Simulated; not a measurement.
# Pt4Hg2Se6, r2SCAN: a self-consistent calculation at fixed positions

Program: an electronic-structure code (development build), plane waves with its own PAW datasets. The cell matches entry 9016399 of the Crystallography Open Database, at 1.008 times its volume per atom.

## Input

Lengths are in Å, energies in eV and positions fractional. Keys for the starting density, mixing and convergence are left out.

```yaml
crystal:
  lattice:
    - [7.368209, 0.0, 0.0]
    - [0.0, 7.368209, 0.0]
    - [0.0, 0.0, 5.310281]
  atoms:
    - { symbol: Pt, position: [0.0, 0.0, 0.0] }
    - { symbol: Pt, position: [0.5, 0.0, 0.0] }
    - { symbol: Pt, position: [0.0, 0.5, 0.0] }
    - { symbol: Pt, position: [0.5, 0.5, 0.0] }
    - { symbol: Hg, position: [0.33333, 0.66667, 0.3507] }
    - { symbol: Hg, position: [0.66667, 0.33333, 0.6493] }
    - { symbol: Se, position: [0.8196, 0.1804, 0.2492] }
    - { symbol: Se, position: [0.8196, 0.6392, 0.2492] }
    - { symbol: Se, position: [0.3608, 0.1804, 0.2492] }
    - { symbol: Se, position: [0.1804, 0.8196, 0.7508] }
    - { symbol: Se, position: [0.6392, 0.8196, 0.7508] }
    - { symbol: Se, position: [0.1804, 0.3608, 0.7508] }
kpoints:
  mp_grid: { grid: [3, 3, 4], shift: [0.5, 0.5, 0.0] }
magnetization:
  spin_polarized: false
scf:
  occupations: { method: fermi_dirac }
  lower_state_search: "off"
hamiltonian:
  pseudopotentials: { kind: paw }
  xc: r2scan
basis:
  ecutwfc: 500
```

## Result

- Free energy: -110665.7007 eV per cell, -9222.1417 eV per atom (its zero depends on the PAW datasets)
- Energy extrapolated to zero smearing: -110665.5824 eV per cell
- Valence electrons: 208
- k-points at the start of the run: 14
- Spin: not polarised

Electrons near each atom are the smooth valence density's integral over a sphere (radii in Å: Pt 1.40, Hg 1.40, Se 1.40). The spheres may overlap, only waves up to 11 Å⁻¹ are summed, and the values aren't ionic charges.

| Atom | Electrons |
|---|---|
| Pt 1 | 16.97 |
| Pt 2 | 17.39 |
| Pt 3 | 17.39 |
| Pt 4 | 16.82 |
| Hg 5 | 18.57 |
| Hg 6 | 18.57 |
| Se 7 | 15.02 |
| Se 8 | 15.23 |
| Se 9 | 15.23 |
| Se 10 | 15.02 |
| Se 11 | 15.23 |
| Se 12 | 15.23 |

Long-wave Fourier components of the smooth valence density, as the integral over the cell of the density times exp(-iG·r), in electrons:

| h k l | d, Å | Re | Im |
|---|---|---|---|
| 0 1 0 | 7.368 | -12.2 | 0.00 |
| 1 0 0 | 7.368 | -12.2 | 0.00 |
| 0 0 1 | 5.310 | 41.0 | 0.00 |
| 1 1 0 | 5.210 | 7.88 | 0.00 |
| 1 -1 0 | 5.210 | -11.0 | 0.00 |
| 0 1 1 | 4.308 | 4.00 | 0.00 |
| 0 1 -1 | 4.308 | 14.5 | 0.00 |
| 1 0 1 | 4.308 | 14.5 | 0.00 |
| 1 0 -1 | 4.308 | 4.00 | 0.00 |
| 1 1 1 | 3.719 | -17.2 | 0.00 |
| 1 1 -1 | 3.719 | -17.2 | 0.00 |
| 1 -1 1 | 3.719 | 3.31 | 0.00 |
| 1 -1 -1 | 3.719 | 13.5 | 0.00 |
| 0 2 0 | 3.684 | 1.07 | 0.00 |

This state isn't known to be the ground state.
